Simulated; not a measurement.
# IrLiIn2, a composed functional: a self-consistent calculation at fixed positions

Program: an electronic-structure code (development build), plane waves with its own PAW datasets. The cell is strained, with displaced atoms. It was generated, and needn't be a real material.

## Input

Lengths are in Å, energies in eV and positions fractional. Keys for the starting density, mixing and convergence are left out.

```yaml
crystal:
  lattice:
    - [0.008759, 3.205281, 3.18301]
    - [3.269434, -0.025095, 3.216865]
    - [3.275044, 3.244746, -0.030706]
  atoms:
    - { symbol: Ir, position: [0.012802, 0.004382, 0.978113], spin: 1.0 }
    - { symbol: Li, position: [0.493725, 0.493244, 0.51088] }
    - { symbol: In, position: [0.273049, 0.242333, 0.253868] }
    - { symbol: In, position: [0.758153, 0.738858, 0.747701] }
kpoints:
  mp_grid: { grid: [3, 3, 3], shift: [0, 0, 0] }
magnetization:
  spin_polarized: true
scf:
  occupations: { method: fermi_dirac }
hamiltonian:
  pseudopotentials: { kind: paw }
  xc:
    exchange: pbe
    correlation: pbe
    exx: { coeff: 0.446, omega: 0.271 }
basis:
  ecutwfc: 420
```

## Result

The hybrid ran on the mesh above. Its free energy and density were then corrected to a 5×5×5 mesh, by adding the change that a PBE run showed between the two meshes.

- Free energy: -23354.6123 eV per cell, -5838.6531 eV per atom (its zero depends on the PAW datasets)
- Valence electrons: 46
- k-points at the start of the run: 14
- Spin: collinear, with every site's spin moment under 0.01 μB

Electrons near each atom are the smooth valence density's integral over a sphere (radii in Å: Ir 1.40, Li 1.40, In 1.40). The spheres may overlap, only waves up to 11 Å⁻¹ are summed, and the values aren't ionic charges.

| Atom | Electrons |
|---|---|
| Ir 1 | 16.10 |
| Li 2 | 2.87 |
| In 3 | 11.56 |
| In 4 | 11.56 |

Long-wave Fourier components of the smooth valence density, as its integral over the cell times exp(-iG·r), in electrons:

| h k l | d, Å | Re | Im |
|---|---|---|---|
| 0 0 1 | 3.771 | 9.58 | 1.84 |
| 0 1 0 | 3.762 | 9.83 | -0.45 |
| 1 1 1 | 3.723 | 11.3 | 0.27 |
| 1 0 0 | 3.709 | 9.06 | -0.97 |
| 0 1 1 | 3.268 | -3.44 | 0.27 |
| 1 0 1 | 3.237 | -3.29 | 2.23 |
| 1 1 0 | 3.215 | -3.41 | -0.37 |
| 1 1 2 | 2.305 | 20.0 | 0.54 |
| 0 1 -1 | 2.304 | 20.1 | -0.26 |
| 1 -1 0 | 2.295 | 19.9 | -2.16 |
| 1 2 1 | 2.293 | 20.0 | 0.27 |
| 1 0 -1 | 2.291 | 19.8 | -2.41 |
| 2 1 1 | 2.259 | 19.5 | -1.84 |
| 0 1 2 | 1.971 | 4.30 | 1.50 |

This state isn't known to be the ground state.
